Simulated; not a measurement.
# Ag4Sb4Li8, PBE: a self-consistent calculation at fixed positions

Program: an electronic-structure code (development build), plane waves with its own PAW datasets. The cell is strained, with displaced atoms. It was generated, and needn't be a real material.

## Input

Lengths are in Å, energies in eV and positions fractional. Keys for the starting density, mixing and convergence are left out.

```yaml
crystal:
  lattice:
    - [-3.263036, -0.001686, 3.264892]
    - [3.239535, -6.483096, 3.244764]
    - [3.242761, 6.482949, 3.241244]
  atoms:
    - { symbol: Ag, position: [0.97224, 0.355906, 0.076124] }
    - { symbol: Ag, position: [0.014203, 0.872986, 0.616041] }
    - { symbol: Ag, position: [0.53365, 0.368046, 0.615008] }
    - { symbol: Ag, position: [0.495023, 0.870092, 0.102613] }
    - { symbol: Sb, position: [0.048694, 0.962904, 0.014768] }
    - { symbol: Sb, position: [0.026509, 0.492228, 0.470947] }
    - { symbol: Sb, position: [0.532192, 0.004865, 0.493524] }
    - { symbol: Sb, position: [0.495788, 0.491399, 0.996059] }
    - { symbol: Li, position: [0.987041, 0.15156, 0.381072] }
    - { symbol: Li, position: [0.990148, 0.637815, 0.880558] }
    - { symbol: Li, position: [0.543717, 0.122653, 0.877746] }
    - { symbol: Li, position: [0.487836, 0.642168, 0.381346] }
    - { symbol: Li, position: [0.027654, 0.258295, 0.773881] }
    - { symbol: Li, position: [0.924597, 0.719039, 0.233269] }
    - { symbol: Li, position: [0.523061, 0.234333, 0.244467] }
    - { symbol: Li, position: [0.477458, 0.775828, 0.723557] }
kpoints:
  mp_grid: { grid: [4, 3, 3], shift: [0.5, 0.0, 0.0] }
magnetization:
  spin_polarized: false
scf:
  occupations: { method: fermi_dirac }
  lower_state_search: "off"
hamiltonian:
  pseudopotentials: { kind: paw }
  xc: pbe
basis:
  ecutwfc: 420
```

## Result

- Free energy: -57943.2121 eV per cell, -3621.4508 eV per atom (its zero depends on the PAW datasets)
- Energy extrapolated to zero smearing: -57943.2091 eV per cell
- Valence electrons: 160
- k-points at the start of the run: 18
- Spin: not polarised

Electrons near each atom are the smooth valence density's integral over a sphere (radii in Å: Ag 1.40, Sb 1.40, Li 1.40). The spheres may overlap, only waves up to 11 Å⁻¹ are summed, and the values aren't ionic charges.

| Atom | Electrons |
|---|---|
| Ag 1 | 18.21 |
| Ag 2 | 18.13 |
| Ag 3 | 18.13 |
| Ag 4 | 18.33 |
| Sb 5 | 13.38 |
| Sb 6 | 13.22 |
| Sb 7 | 13.25 |
| Sb 8 | 13.27 |
| Li 9 | 2.84 |
| Li 10 | 2.84 |
| Li 11 | 2.74 |
| Li 12 | 2.81 |
| Li 13 | 2.85 |
| Li 14 | 2.73 |
| Li 15 | 2.67 |
| Li 16 | 2.73 |

Long-wave Fourier components of the smooth valence density, as the integral over the cell of the density times exp(-iG·r), in electrons:

| h k l | d, Å | Re | Im |
|---|---|---|---|
| 0 1 0 | 7.487 | 1.34 | -0.07 |
| 0 0 1 | 7.487 | 3.78 | 0.78 |
| 0 1 -1 | 6.483 | -2.27 | 2.04 |
| 1 0 0 | 4.616 | -0.52 | 2.18 |
| 0 1 1 | 4.585 | 0.66 | 0.32 |
| 1 1 0 | 3.931 | 5.41 | -2.31 |
| 1 0 1 | 3.929 | 2.09 | -2.77 |
| 1 0 -1 | 3.929 | 0.78 | -2.70 |
| 1 -1 0 | 3.928 | -6.95 | -4.69 |
| 0 2 -1 | 3.910 | 2.28 | 9.23 |
| 0 1 -2 | 3.909 | -5.19 | 5.41 |
| 1 1 -1 | 3.761 | 27.2 | -54.8 |
| 1 -1 1 | 3.759 | 28.8 | 39.7 |
| 0 2 0 | 3.744 | 25.3 | 55.1 |

This state isn't known to be the ground state.
